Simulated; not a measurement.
# Sc2Cl2O4H4, PBEsol: a self-consistent calculation at fixed positions

Program: an electronic-structure code (development build), plane waves with its own PAW datasets. The cell is a known structure type with other elements put in, at an estimated volume. It was generated, and needn't be a real material.

## Input

Lengths are in Å, energies in eV and positions fractional. Keys for the starting density, mixing and convergence are left out.

```yaml
crystal:
  lattice:
    - [5.983083, 0.0, 0.0]
    - [0.0, 3.650372, 0.0]
    - [-2.403645, 0.0, 6.071851]
  atoms:
    - { symbol: Sc, position: [0.30409, 0.25, 0.12763] }
    - { symbol: Sc, position: [0.69591, 0.75, 0.87237] }
    - { symbol: Cl, position: [0.2457, 0.75, 0.4375] }
    - { symbol: Cl, position: [0.7543, 0.25, 0.5625] }
    - { symbol: O, position: [0.0993, 0.75, 0.9175] }
    - { symbol: O, position: [0.9007, 0.25, 0.0825] }
    - { symbol: H, position: [0.1155, 0.75, 0.7776] }
    - { symbol: H, position: [0.8845, 0.25, 0.2224] }
    - { symbol: O, position: [0.5663, 0.75, 0.1619] }
    - { symbol: O, position: [0.4337, 0.25, 0.8381] }
    - { symbol: H, position: [0.6971, 0.75, 0.3004] }
    - { symbol: H, position: [0.3029, 0.25, 0.6996] }
kpoints:
  mp_grid: { grid: [3, 5, 3], shift: [0.0, 0.0, 0.5] }
magnetization:
  spin_polarized: false
scf:
  occupations: { method: gaussian, width: 0.0124 }
  lower_state_search: "off"
hamiltonian:
  pseudopotentials: { kind: paw }
  xc: pbesol
basis:
  ecutwfc: 420
```

## Result

- Free energy: -8663.2920 eV per cell, -721.9410 eV per atom (its zero depends on the PAW datasets)
- Energy extrapolated to zero smearing: -8663.2920 eV per cell
- Valence electrons: 64
- k-points at the start of the run: 15
- Spin: not polarised

Electrons near each atom are the smooth valence density's integral over a sphere (radii in Å: Sc 1.40, Cl 1.28, O 0.95, H 0.66). The spheres may overlap, only waves up to 11 Å⁻¹ are summed, and the values aren't ionic charges.

| Atom | Electrons |
|---|---|
| Sc 1 | 9.32 |
| Sc 2 | 9.32 |
| Cl 3 | 6.20 |
| Cl 4 | 6.20 |
| O 5 | 5.83 |
| O 6 | 5.83 |
| H 7 | 1.08 |
| H 8 | 1.08 |
| O 9 | 5.83 |
| O 10 | 5.83 |
| H 11 | 1.09 |
| H 12 | 1.09 |

Long-wave Fourier components of the smooth valence density, as its integral over the cell times exp(-iG·r), in electrons:

| h k l | d, Å | Re | Im |
|---|---|---|---|
| 0 0 1 | 6.072 | 17.3 | 0.00 |
| 1 0 0 | 5.563 | -6.09 | 0.00 |
| 1 0 -1 | 5.154 | 5.17 | 0.00 |
| 1 0 1 | 3.509 | -5.66 | 0.00 |
| 1 0 -2 | 3.207 | 6.55 | 0.00 |
| 0 1 1 | 3.128 | -3.04 | 0.00 |
| 0 1 -1 | 3.128 | 3.04 | 0.00 |
| 1 1 0 | 3.052 | -3.30 | 0.00 |
| 1 -1 0 | 3.052 | 3.30 | 0.00 |
| 0 0 2 | 3.036 | 3.53 | 0.00 |
| 1 1 -1 | 2.979 | -2.78 | 0.00 |
| 1 -1 -1 | 2.979 | 2.78 | 0.00 |
| 2 0 -1 | 2.978 | 1.30 | 0.00 |
| 2 0 0 | 2.781 | -7.37 | 0.00 |

This state isn't known to be the ground state.
